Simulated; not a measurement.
# FeY, a composed functional: a self-consistent calculation at fixed positions

Program: an electronic-structure code (development build), plane waves with its own PAW datasets. The cell is a known structure type with other elements put in, at an estimated volume. It was generated, and needn't be a real material.

## Input

Lengths are in Å, energies in eV and positions fractional. Keys for the starting density, mixing and convergence are left out.

```yaml
crystal:
  lattice:
    - [3.094102, 0.0, 0.0]
    - [0.0, 3.094102, 0.0]
    - [0.0, 0.0, 4.226202]
  atoms:
    - { symbol: Fe, position: [0.0, 0.0, 0.0] }
    - { symbol: "Y", position: [0.5, 0.5, 0.5] }
kpoints:
  mp_grid: { grid: [4, 4, 3], shift: [0, 0, 0] }
magnetization:
  spin_polarized: false
scf:
  occupations: { method: gaussian, width: 0.1264 }
hamiltonian:
  pseudopotentials: { kind: paw }
  xc: { preset: r2scan0, exx: 0.146 }
basis:
  ecutwfc: 500
```

## Result

The hybrid ran on the mesh above. Its free energy and density were then corrected to a 6×6×4 mesh, by adding the change that an r2SCAN run showed between the two meshes.

- Free energy: -8341.3382 eV per cell, -4170.6691 eV per atom (its zero depends on the PAW datasets)
- Valence electrons: 27
- k-points at the start of the run: 12
- Spin: not polarised

Electrons near each atom are the smooth valence density's integral over a sphere (radii in Å: Fe 1.40, Y 1.40). The spheres may overlap, only waves up to 11 Å⁻¹ are summed, and the values aren't ionic charges.

| Atom | Electrons |
|---|---|
| Fe 1 | 15.39 |
| Y 2 | 8.97 |

Long-wave Fourier components of the smooth valence density, as its integral over the cell times exp(-iG·r), in electrons:

| h k l | d, Å | Re | Im |
|---|---|---|---|
| 0 0 1 | 4.226 | 6.21 | 0.00 |
| 0 1 0 | 3.094 | 6.25 | 0.00 |
| 1 0 0 | 3.094 | 6.25 | 0.00 |
| 0 1 1 | 2.497 | 14.2 | 0.00 |
| 0 1 -1 | 2.497 | 14.2 | 0.00 |
| 1 0 1 | 2.497 | 14.2 | 0.00 |
| 1 0 -1 | 2.497 | 14.2 | 0.00 |
| 1 1 0 | 2.188 | 12.5 | 0.00 |
| 1 -1 0 | 2.188 | 12.5 | 0.00 |
| 0 0 2 | 2.113 | 12.1 | 0.00 |
| 1 1 1 | 1.943 | 5.42 | 0.00 |
| 1 1 -1 | 1.943 | 5.42 | 0.00 |
| 1 -1 1 | 1.943 | 5.42 | 0.00 |
| 1 -1 -1 | 1.943 | 5.42 | 0.00 |

This state isn't known to be the ground state.
